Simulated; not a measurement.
# I6CeCs2, a composed functional: a self-consistent calculation at fixed positions

Program: an electronic-structure code (development build), plane waves with its own PAW datasets. The cell is a known structure type with other elements put in, then strained and with its atoms displaced. It was generated, and needn't be a real material.

## Input

Lengths are in Å, energies in eV and positions fractional. Keys for the starting density, mixing and convergence are left out.

```yaml
crystal:
  lattice:
    - [0.092998, 5.759859, 5.846976]
    - [6.086559, 0.096487, 5.843487]
    - [6.123653, 5.793465, 0.059393]
  atoms:
    - { symbol: I, position: [0.756945, 0.244961, 0.233638] }
    - { symbol: I, position: [0.243366, 0.754987, 0.235162] }
    - { symbol: I, position: [0.24249, 0.743894, 0.759314] }
    - { symbol: I, position: [0.761641, 0.244255, 0.763911] }
    - { symbol: I, position: [0.250626, 0.244965, 0.754302] }
    - { symbol: I, position: [0.767318, 0.768081, 0.225997] }
    - { symbol: Ce, position: [0.004613, 0.978815, 0.010063] }
    - { symbol: Cs, position: [0.250347, 0.242579, 0.260409] }
    - { symbol: Cs, position: [0.756571, 0.751559, 0.737136] }
kpoints:
  mp_grid: { grid: [3, 3, 3], shift: [0.5, 0.0, 0.0] }
magnetization:
  spin_polarized: false
scf:
  occupations: { method: fermi_dirac }
  lower_state_search: "off"
hamiltonian:
  pseudopotentials: { kind: paw }
  xc: { exchange: rpw86, correlation: none }
basis:
  ecutwfc: 420
```

## Result

- Free energy: -62771.4773 eV per cell, -6974.6086 eV per atom (its zero depends on the PAW datasets)
- Energy extrapolated to zero smearing: -62771.4753 eV per cell
- Valence electrons: 132
- k-points at the start of the run: 14
- Spin: not polarised

Electrons near each atom are the smooth valence density's integral over a sphere (radii in Å: I 1.40, Ce 1.40, Cs 1.40). The spheres may overlap, only waves up to 11 Å⁻¹ are summed, and the values aren't ionic charges.

| Atom | Electrons |
|---|---|
| I 1 | 15.13 |
| I 2 | 15.20 |
| I 3 | 15.13 |
| I 4 | 15.16 |
| I 5 | 15.12 |
| I 6 | 15.23 |
| Ce 7 | 9.61 |
| Cs 8 | 6.63 |
| Cs 9 | 6.63 |

Long-wave Fourier components of the smooth valence density, as its integral over the cell times exp(-iG·r), in electrons:

| h k l | d, Å | Re | Im |
|---|---|---|---|
| 1 1 1 | 6.865 | 15.4 | 0.33 |
| 0 0 1 | 6.772 | 16.3 | -0.28 |
| 1 0 0 | 6.724 | 14.4 | -0.42 |
| 0 1 0 | 6.715 | 12.9 | 1.05 |
| 0 1 1 | 6.057 | 25.6 | -0.61 |
| 1 1 0 | 5.815 | 25.6 | 4.47 |
| 1 0 1 | 5.727 | 25.6 | 0.57 |
| 1 2 1 | 4.214 | -8.69 | 0.80 |
| 1 1 2 | 4.208 | -8.14 | -1.24 |
| 1 0 -1 | 4.176 | -8.29 | 2.98 |
| 1 -1 0 | 4.117 | -8.87 | -0.60 |
| 2 1 1 | 4.103 | -8.33 | 4.41 |
| 0 1 -1 | 4.059 | -8.54 | 4.32 |
| 1 2 2 | 3.656 | 7.33 | 0.33 |

This state isn't known to be the ground state.
